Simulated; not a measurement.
# In4O12B4, r2SCAN: a self-consistent calculation at fixed positions

Program: an electronic-structure code (development build), plane waves with its own PAW datasets. The cell is a slab in vacuum. It was generated, and needn't be a real material.

## Input

Lengths are in Å, energies in eV and positions fractional. Keys for the starting density, mixing and convergence are left out.

```yaml
crystal:
  lattice:
    - [8.255891, 0.0, 0.0]
    - [1.410436, -5.822199, 0.0]
    - [0.0, 0.0, 20.83815915]
  atoms:
    - { symbol: In, position: [0.167661, 0.089225, 0.43602991] }
    - { symbol: In, position: [0.640022, 0.26759, 0.54078362] }
    - { symbol: In, position: [0.9141, 0.666561, 0.49030642] }
    - { symbol: In, position: [0.377884, 0.853368, 0.59209449] }
    - { symbol: O, position: [0.058274, 0.778588, 0.42029846] }
    - { symbol: O, position: [0.518465, 0.969181, 0.52453184] }
    - { symbol: O, position: [0.408828, 0.808128, 0.42969626] }
    - { symbol: O, position: [0.876404, 0.00117, 0.53858708] }
    - { symbol: O, position: [0.698392, 0.826804, 0.43053714] }
    - { symbol: O, position: [0.1593, 0.004225, 0.53578671] }
    - { symbol: O, position: [0.294518, 0.35176, 0.4544788] }
    - { symbol: O, position: [0.761771, 0.566326, 0.56067499] }
    - { symbol: O, position: [0.942582, 0.315314, 0.43778292] }
    - { symbol: O, position: [0.420411, 0.522008, 0.54525241] }
    - { symbol: O, position: [0.647754, 0.323193, 0.43866999] }
    - { symbol: O, position: [0.12748, 0.524928, 0.53987818] }
    - { symbol: B, position: [0.538285, 0.868262, 0.46157543] }
    - { symbol: B, position: [0.007896, 0.065299, 0.56498461] }
    - { symbol: B, position: [0.803045, 0.278501, 0.40790551] }
    - { symbol: B, position: [0.274063, 0.45837, 0.51230919] }
kpoints:
  mp_grid: { grid: [3, 3, 1], shift: [0.0, 0.5, 0.0] }
magnetization:
  spin_polarized: false
scf:
  occupations: { method: cold, width: 0.0225 }
  lower_state_search: "off"
hamiltonian:
  pseudopotentials: { kind: paw }
  xc: r2scan
efield:
  axis: 3
  dipole_correction: true
  amplitude: -0.085
basis:
  ecutwfc: 500
```

## Result

- Free energy: -29891.0579 eV per cell, -1494.5529 eV per atom (its zero depends on the PAW datasets)
- Energy extrapolated to zero smearing: -29891.0581 eV per cell
- Valence electrons: 136
- k-points at the start of the run: 5
- Spin: not polarised

Electrons near each atom are the smooth valence density's integral over a sphere (radii in Å: In 1.40, O 0.95, B 1.15). The spheres may overlap, only waves up to 11 Å⁻¹ are summed, and the values aren't ionic charges.

| Atom | Electrons |
|---|---|
| In 1 | 11.48 |
| In 2 | 11.38 |
| In 3 | 11.64 |
| In 4 | 11.45 |
| O 5 | 5.48 |
| O 6 | 5.85 |
| O 7 | 5.75 |
| O 8 | 5.86 |
| O 9 | 5.70 |
| O 10 | 5.88 |
| O 11 | 5.84 |
| O 12 | 5.51 |
| O 13 | 5.88 |
| O 14 | 5.79 |
| O 15 | 5.74 |
| O 16 | 5.94 |
| B 17 | 4.80 |
| B 18 | 4.26 |
| B 19 | 3.95 |
| B 20 | 5.20 |

Long-wave Fourier components of the smooth valence density, as the integral over the cell of the density times exp(-iG·r), in electrons:

| h k l | d, Å | Re | Im |
|---|---|---|---|
| 0 0 1 | 20.838 | -126 | -1.61 |
| 0 0 2 | 10.419 | 98.8 | 2.88 |
| 1 0 0 | 8.024 | 0.15 | -2.90 |
| 1 0 1 | 7.488 | -0.10 | -5.63 |
| 1 0 -1 | 7.488 | -1.61 | 9.28 |
| 0 0 3 | 6.946 | -62.0 | -3.16 |
| 1 0 2 | 6.357 | 2.19 | 13.4 |
| 1 0 -2 | 6.357 | 3.00 | -11.6 |
| 0 1 0 | 5.822 | 7.49 | 6.04 |
| 0 1 1 | 5.607 | -9.31 | -5.37 |
| 0 1 -1 | 5.607 | -2.56 | -3.95 |
| 1 1 0 | 5.349 | 2.76 | -10.4 |
| 1 0 3 | 5.252 | -5.95 | -17.8 |
| 1 0 -3 | 5.252 | -3.08 | 9.75 |

This state isn't known to be the ground state.
